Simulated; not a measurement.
# PtMg, a composed functional: a self-consistent calculation at fixed positions

Program: an electronic-structure code (development build), plane waves with its own PAW datasets. The cell is a known structure type with other elements put in, at an estimated volume, with no exact symmetry. It was generated, and needn't be a real material.

## Input

Lengths are in Å, energies in eV and positions fractional. Keys for the starting density, mixing and convergence are left out.

```yaml
crystal:
  lattice:
    - [3.16442862, 0.04749848, -0.0190433]
    - [0.04749848, 3.19764164, -0.11232393]
    - [-0.0190433, -0.11232393, 3.23772097]
  atoms:
    - { symbol: Pt, position: [0.513581, 0.530649, 0.490948] }
    - { symbol: Mg, position: [0.997898, 0.998117, 0.010926] }
kpoints:
  mp_grid: { grid: [6, 6, 6], shift: [0.5, 0.5, 0.5] }
magnetization:
  spin_polarized: false
scf:
  occupations: { method: fermi_dirac }
  lower_state_search: "off"
hamiltonian:
  pseudopotentials: { kind: paw }
  xc:
    exchange: { pbe: { weight: 1.0, kappa: 0.88, mu: 0.2718 } }
    correlation: lda
basis:
  ecutwfc: 420
```

## Result

- Free energy: -14643.4335 eV per cell, -7321.7168 eV per atom (its zero depends on the PAW datasets)
- Energy extrapolated to zero smearing: -14643.4265 eV per cell
- Valence electrons: 28
- k-points at the start of the run: 108
- Spin: not polarised

Electrons near each atom are the smooth valence density's integral over a sphere (radii in Å: Pt 1.40, Mg 1.40). The spheres may overlap, only waves up to 11 Å⁻¹ are summed, and the values aren't ionic charges.

| Atom | Electrons |
|---|---|
| Pt 1 | 17.03 |
| Mg 2 | 9.22 |

Long-wave Fourier components of the smooth valence density, as its integral over the cell times exp(-iG·r), in electrons:

| h k l | d, Å | Re | Im |
|---|---|---|---|
| 0 0 1 | 3.232 | -4.32 | -1.18 |
| 0 1 0 | 3.191 | -4.02 | 2.32 |
| 1 0 0 | 3.163 | -4.14 | 1.09 |
| 0 1 -1 | 2.354 | 14.3 | -1.53 |
| 1 1 0 | 2.280 | 13.8 | -2.00 |
| 1 0 -1 | 2.272 | 13.9 | -0.60 |
| 1 0 1 | 2.249 | 13.9 | -0.56 |
| 1 -1 0 | 2.214 | 13.6 | 0.81 |
| 0 1 1 | 2.196 | 13.4 | -1.35 |
| 1 1 -1 | 1.915 | 0.02 | 2.46 |
| 1 -1 1 | 1.863 | -0.01 | -1.28 |
| 1 1 1 | 1.815 | 0.24 | 0.92 |
| 1 -1 -1 | 1.793 | 0.20 | 0.11 |
| 0 0 2 | 1.616 | 8.89 | -0.21 |

This state isn't known to be the ground state.
